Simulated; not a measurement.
# Li4Be2Si2O8, r2SCAN: a self-consistent calculation at fixed positions

Program: an electronic-structure code (development build), plane waves with its own PAW datasets. The cell is strained, with displaced atoms. It was generated, and needn't be a real material.

## Input

Lengths are in Å, energies in eV and positions fractional. Keys for the starting density, mixing and convergence are left out.

```yaml
crystal:
  lattice:
    - [4.766681, 0.091967, -0.056264]
    - [0.097273, 5.035005, -0.052461]
    - [-0.10966, -0.065659, 6.191264]
  atoms:
    - { symbol: Li, position: [0.998517, 0.159804, 0.558163] }
    - { symbol: Li, position: [0.506811, 0.836822, 0.061297] }
    - { symbol: Li, position: [0.503126, 0.320506, 0.734146] }
    - { symbol: Li, position: [0.997298, 0.673424, 0.234163] }
    - { symbol: Be, position: [0.507446, 0.339182, 0.242924] }
    - { symbol: Be, position: [0.019202, 0.671553, 0.744441] }
    - { symbol: Si, position: [0.999019, 0.165237, 0.994621] }
    - { symbol: Si, position: [0.501556, 0.833211, 0.508497] }
    - { symbol: O, position: [0.34793, 0.161392, 0.055891] }
    - { symbol: O, position: [0.856153, 0.838691, 0.547744] }
    - { symbol: O, position: [0.418949, 0.141052, 0.454208] }
    - { symbol: O, position: [0.914848, 0.859231, 0.961134] }
    - { symbol: O, position: [0.43001, 0.642832, 0.234145] }
    - { symbol: O, position: [0.91593, 0.354505, 0.733432] }
    - { symbol: O, position: [0.849333, 0.35717, 0.207367] }
    - { symbol: O, position: [0.350698, 0.657402, 0.705856] }
kpoints:
  mp_grid: { grid: [4, 4, 3], shift: [0.5, 0.5, 0.0] }
magnetization:
  spin_polarized: false
scf:
  occupations: { method: fermi_dirac }
  lower_state_search: "off"
hamiltonian:
  pseudopotentials: { kind: paw }
  xc: r2scan
basis:
  ecutwfc: 500
```

## Result

- Free energy: -6853.4200 eV per cell, -428.3388 eV per atom (its zero depends on the PAW datasets)
- Energy extrapolated to zero smearing: -6853.4200 eV per cell
- Valence electrons: 72
- k-points at the start of the run: 24
- Spin: not polarised

Electrons near each atom are the smooth valence density's integral over a sphere (radii in Å: Li 1.40, Be 1.31, Si 1.40, O 0.95). The spheres may overlap, only waves up to 11 Å⁻¹ are summed, and the values aren't ionic charges.

| Atom | Electrons |
|---|---|
| Li 1 | 5.31 |
| Li 2 | 5.18 |
| Li 3 | 3.65 |
| Li 4 | 3.76 |
| Be 5 | 4.38 |
| Be 6 | 4.15 |
| Si 7 | 5.70 |
| Si 8 | 5.73 |
| O 9 | 5.90 |
| O 10 | 5.89 |
| O 11 | 5.89 |
| O 12 | 5.91 |
| O 13 | 5.86 |
| O 14 | 5.84 |
| O 15 | 5.83 |
| O 16 | 5.87 |

Long-wave Fourier components of the smooth valence density, as the integral over the cell of the density times exp(-iG·r), in electrons:

| h k l | d, Å | Re | Im |
|---|---|---|---|
| 0 0 1 | 6.189 | -0.11 | -0.41 |
| 0 1 0 | 5.031 | 0.99 | 0.25 |
| 1 0 0 | 4.762 | -0.10 | 0.58 |
| 0 1 -1 | 3.943 | 1.08 | -1.44 |
| 0 1 1 | 3.866 | -1.28 | -0.60 |
| 1 0 -1 | 3.828 | 3.55 | -7.58 |
| 1 0 1 | 3.723 | 2.09 | 5.30 |
| 1 1 0 | 3.526 | -0.34 | -1.38 |
| 1 -1 0 | 3.395 | 0.50 | 0.34 |
| 1 1 -1 | 3.112 | 3.91 | -5.14 |
| 0 0 2 | 3.094 | -1.73 | -11.3 |
| 1 1 1 | 3.018 | -3.10 | 1.05 |
| 1 -1 -1 | 2.985 | 4.84 | -3.15 |
| 1 -1 1 | 2.968 | -2.85 | -0.29 |

This state isn't known to be the ground state.
